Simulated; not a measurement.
# TbRhIn5, r2SCAN: a self-consistent calculation at fixed positions

Program: an electronic-structure code (development build), plane waves with its own PAW datasets. The cell matches entry 4332287 of the Crystallography Open Database, at 1.032 times its volume per atom.

## Input

Lengths are in Å, energies in eV and positions fractional. Keys for the starting density, mixing and convergence are left out.

```yaml
crystal:
  lattice:
    - [4.649068, 0.0, 0.0]
    - [0.0, 4.649068, 0.0]
    - [0.0, 0.0, 7.51633]
  atoms:
    - { symbol: Tb, position: [0.0, 0.0, 0.0] }
    - { symbol: Rh, position: [0.0, 0.0, 0.5] }
    - { symbol: In, position: [0.5, 0.5, 0.0] }
    - { symbol: In, position: [0.0, 0.5, 0.3019] }
    - { symbol: In, position: [0.5, 0.0, 0.3019] }
    - { symbol: In, position: [0.0, 0.5, 0.6981] }
    - { symbol: In, position: [0.5, 0.0, 0.6981] }
kpoints:
  mp_grid: { grid: [4, 4, 3], shift: [0.0, 0.0, 0.0] }
magnetization:
  spin_polarized: false
scf:
  occupations: { method: fermi_dirac }
  lower_state_search: standard
hamiltonian:
  pseudopotentials: { kind: paw }
  xc: r2scan
basis:
  ecutwfc: 500
```

## Result

- Free energy: -44429.4857 eV per cell, -6347.0694 eV per atom (its zero depends on the PAW datasets)
- Energy extrapolated to zero smearing: -44429.3868 eV per cell
- Valence electrons: 101
- k-points at the start of the run: 26 (the crystal's symmetry wasn't imposed)
- Spin: not polarised

Electrons near each atom are the smooth valence density's integral over a sphere (radii in Å: Tb 1.40, Rh 1.40, In 1.40). The spheres may overlap, only waves up to 11 Å⁻¹ are summed, and the values aren't ionic charges.

| Atom | Electrons |
|---|---|
| Tb 1 | 16.83 |
| Rh 2 | 16.34 |
| In 3 | 11.49 |
| In 4 | 11.50 |
| In 5 | 11.50 |
| In 6 | 11.50 |
| In 7 | 11.50 |

Long-wave Fourier components of the smooth valence density, as the integral over the cell of the density times exp(-iG·r), in electrons:

| h k l | d, Å | Re | Im |
|---|---|---|---|
| 0 0 1 | 7.516 | -1.81 | 0.00 |
| 0 1 0 | 4.649 | 18.9 | 0.00 |
| 1 0 0 | 4.649 | 18.9 | 0.00 |
| 0 1 1 | 3.954 | -8.47 | 0.00 |
| 0 1 -1 | 3.954 | -8.47 | 0.00 |
| 1 0 1 | 3.954 | -8.47 | 0.00 |
| 1 0 -1 | 3.954 | -8.47 | 0.00 |
| 0 0 2 | 3.758 | 6.60 | 0.00 |
| 1 1 0 | 3.287 | -0.61 | 0.00 |
| 1 -1 0 | 3.287 | -0.61 | 0.00 |
| 1 1 1 | 3.012 | 18.1 | 0.00 |
| 1 1 -1 | 3.012 | 18.1 | 0.00 |
| 1 -1 1 | 3.012 | 18.1 | 0.00 |
| 1 -1 -1 | 3.012 | 18.1 | 0.00 |

This state isn't known to be the ground state. Spin polarisation was switched off, and a magnetic state may lie much lower.
